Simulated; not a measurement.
# PdS, r2SCAN: a self-consistent calculation at fixed positions

Program: an electronic-structure code (development build), plane waves with its own PAW datasets. The cell is a known structure type with other elements put in, then strained and with its atoms displaced. It was generated, and needn't be a real material.

## Input

Lengths are in Å, energies in eV and positions fractional. Keys for the starting density, mixing and convergence are left out.

```yaml
crystal:
  lattice:
    - [3.563718, -0.000598, 0.001185]
    - [-0.000598, 3.560368, -0.003154]
    - [0.002054, -0.005467, 6.191468]
  atoms:
    - { symbol: Pd, position: [0.989182, 0.87536, 0.065531] }
    - { symbol: S, position: [0.484919, 0.439901, 0.503236] }
kpoints:
  mp_grid: { grid: [5, 5, 3], shift: [0.0, 0.5, 0.0] }
magnetization:
  spin_polarized: false
scf:
  occupations: { method: fermi_dirac }
  lower_state_search: "off"
hamiltonian:
  pseudopotentials: { kind: paw }
  xc: r2scan
basis:
  ecutwfc: 500
```

## Result

- Free energy: -7886.7107 eV per cell, -3943.3553 eV per atom (its zero depends on the PAW datasets)
- Energy extrapolated to zero smearing: -7886.6097 eV per cell
- Valence electrons: 24
- k-points at the start of the run: 38
- Spin: not polarised

Electrons near each atom are the smooth valence density's integral over a sphere (radii in Å: Pd 1.40, S 1.32). The spheres may overlap, only waves up to 11 Å⁻¹ are summed, and the values aren't ionic charges.

| Atom | Electrons |
|---|---|
| Pd 1 | 16.74 |
| S 2 | 4.71 |

Long-wave Fourier components of the smooth valence density, as the integral over the cell of the density times exp(-iG·r), in electrons:

| h k l | d, Å | Re | Im |
|---|---|---|---|
| 0 0 1 | 6.191 | 9.73 | -6.33 |
| 1 0 0 | 3.564 | 9.83 | 0.58 |
| 0 1 0 | 3.560 | 6.22 | 8.02 |
| 0 0 2 | 3.096 | 10.7 | -8.92 |
| 1 0 1 | 3.090 | 13.8 | -3.83 |
| 0 1 -1 | 3.089 | 6.78 | 12.1 |
| 1 0 -1 | 3.088 | 13.1 | 5.80 |
| 0 1 1 | 3.084 | 13.5 | 5.24 |
| 1 -1 0 | 2.519 | 9.22 | -7.05 |
| 1 1 0 | 2.518 | 8.13 | 8.32 |
| 0 1 -2 | 2.338 | -1.53 | 8.78 |
| 1 0 2 | 2.338 | 5.50 | -6.45 |
| 1 0 -2 | 2.336 | 4.58 | 7.06 |
| 1 -1 1 | 2.335 | 2.67 | -7.95 |

This state isn't known to be the ground state.
